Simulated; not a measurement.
# NiMn3N, PBE: a self-consistent calculation at fixed positions

Program: an electronic-structure code (development build), plane waves with its own PAW datasets. The cell is strained, with displaced atoms. It was generated, and needn't be a real material.

## Input

Lengths are in Å, energies in eV and positions fractional. Keys for the starting density, mixing and convergence are left out.

```yaml
crystal:
  lattice:
    - [3.905491, 0.024345, 0.010491]
    - [0.024345, 3.769987, -0.063249]
    - [0.010491, -0.063249, 3.866976]
  atoms:
    - { symbol: Ni, position: [0.99416, 0.029175, 0.006414] }
    - { symbol: Mn, position: [0.965483, 0.510465, 0.457114] }
    - { symbol: Mn, position: [0.523451, 0.048477, 0.491263] }
    - { symbol: Mn, position: [0.521242, 0.491183, 0.955008] }
    - { symbol: "N", position: [0.494168, 0.501224, 0.481015] }
kpoints:
  mp_grid: { grid: [5, 5, 5], shift: [0.0, 0.5, 0.5] }
magnetization:
  spin_polarized: false
scf:
  occupations: { method: fermi_dirac }
  lower_state_search: "off"
hamiltonian:
  pseudopotentials: { kind: paw }
  xc: pbe
basis:
  ecutwfc: 420
```

## Result

- Free energy: -17919.7693 eV per cell, -3583.9539 eV per atom (its zero depends on the PAW datasets)
- Energy extrapolated to zero smearing: -17919.6472 eV per cell
- Valence electrons: 68
- k-points at the start of the run: 63
- Spin: not polarised

Electrons near each atom are the smooth valence density's integral over a sphere (radii in Å: Ni 1.38, Mn 1.40, N 1.02). The spheres may overlap, only waves up to 11 Å⁻¹ are summed, and the values aren't ionic charges.

| Atom | Electrons |
|---|---|
| Ni 1 | 17.59 |
| Mn 2 | 15.08 |
| Mn 3 | 15.41 |
| Mn 4 | 15.12 |
| N 5 | 5.35 |

Long-wave Fourier components of the smooth valence density, as the integral over the cell of the density times exp(-iG·r), in electrons:

| h k l | d, Å | Re | Im |
|---|---|---|---|
| 1 0 0 | 3.905 | -0.70 | 6.38 |
| 0 0 1 | 3.865 | -0.64 | -1.55 |
| 0 1 0 | 3.768 | -1.32 | -6.16 |
| 1 0 1 | 2.755 | 7.43 | -6.61 |
| 0 1 -1 | 2.744 | 6.41 | 0.25 |
| 1 0 -1 | 2.739 | 6.83 | 3.28 |
| 1 1 0 | 2.729 | 7.15 | 0.25 |
| 1 -1 0 | 2.695 | 6.20 | -3.17 |
| 0 1 1 | 2.655 | 6.44 | -1.36 |
| 1 1 -1 | 2.251 | 32.2 | -9.00 |
| 1 -1 1 | 2.240 | 32.2 | 8.56 |
| 1 1 1 | 2.209 | 31.7 | -0.61 |
| 1 -1 -1 | 2.182 | 31.8 | 0.34 |
| 2 0 0 | 1.953 | 32.8 | -0.02 |

This state isn't known to be the ground state. Spin polarisation was switched off, and a magnetic state may lie much lower.
